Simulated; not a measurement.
# Cs2NaVCl6, a composed functional: a self-consistent calculation at fixed positions

Program: an electronic-structure code (development build), plane waves with its own PAW datasets. The cell is strained, with displaced atoms. It was generated, and needn't be a real material.

## Input

Lengths are in Å, energies in eV and positions fractional. Keys for the starting density, mixing and convergence are left out.

```yaml
crystal:
  lattice:
    - [0.260832, 4.940843, 5.356976]
    - [5.506706, 0.134041, 5.483767]
    - [5.485309, 5.046237, 0.155438]
  atoms:
    - { symbol: Cs, position: [0.252873, 0.239495, 0.270986] }
    - { symbol: Cs, position: [0.762502, 0.756343, 0.739378] }
    - { symbol: Na, position: [0.481518, 0.508824, 0.508282] }
    - { symbol: V, position: [0.986272, 0.998537, 0.992115] }
    - { symbol: Cl, position: [0.230437, 0.771279, 0.756269] }
    - { symbol: Cl, position: [0.795995, 0.243185, 0.752152] }
    - { symbol: Cl, position: [0.770489, 0.233235, 0.22125] }
    - { symbol: Cl, position: [0.212608, 0.77631, 0.231139] }
    - { symbol: Cl, position: [0.755246, 0.787694, 0.223686] }
    - { symbol: Cl, position: [0.247458, 0.223315, 0.767039] }
kpoints:
  mp_grid: { grid: [3, 3, 3], shift: [0.0, 0.0, 0.5] }
magnetization:
  spin_polarized: false
scf:
  occupations: { method: fermi_dirac }
  lower_state_search: "off"
hamiltonian:
  pseudopotentials: { kind: paw }
  xc:
    exchange: { pbe: { weight: 1.0, kappa: 1.038, mu: 0.1416 } }
    correlation: lda
basis:
  ecutwfc: 420
```

## Result

- Free energy: -22222.4899 eV per cell, -2222.2490 eV per atom (its zero depends on the PAW datasets)
- Energy extrapolated to zero smearing: -22222.3079 eV per cell
- Valence electrons: 82
- k-points at the start of the run: 14
- Spin: not polarised

Electrons near each atom are the smooth valence density's integral over a sphere (radii in Å: Cs 1.40, Na 1.40, V 1.40, Cl 1.28). The spheres may overlap, only waves up to 11 Å⁻¹ are summed, and the values aren't ionic charges.

| Atom | Electrons |
|---|---|
| Cs 1 | 6.71 |
| Cs 2 | 6.70 |
| Na 3 | 8.23 |
| V 4 | 12.24 |
| Cl 5 | 6.26 |
| Cl 6 | 6.35 |
| Cl 7 | 6.24 |
| Cl 8 | 6.30 |
| Cl 9 | 6.27 |
| Cl 10 | 6.24 |

Long-wave Fourier components of the smooth valence density, as the integral over the cell of the density times exp(-iG·r), in electrons:

| h k l | d, Å | Re | Im |
|---|---|---|---|
| 1 1 1 | 6.209 | 8.41 | 1.38 |
| 0 1 0 | 5.993 | 9.01 | 0.35 |
| 0 0 1 | 5.985 | 5.66 | 1.18 |
| 1 0 0 | 5.819 | 8.40 | -0.16 |
| 0 1 1 | 5.356 | 18.1 | -0.76 |
| 1 1 0 | 5.337 | 18.0 | 1.26 |
| 1 0 1 | 4.923 | 18.3 | 3.57 |
| 1 2 1 | 3.884 | 16.7 | -0.17 |
| 1 1 2 | 3.711 | 16.3 | -0.46 |
| 1 0 -1 | 3.685 | 15.8 | 1.74 |
| 2 1 1 | 3.625 | 16.4 | 3.23 |
| 0 1 -1 | 3.612 | 16.2 | 0.75 |
| 1 -1 0 | 3.543 | 16.0 | 1.29 |
| 1 2 2 | 3.296 | 1.43 | 2.10 |

This state isn't known to be the ground state.
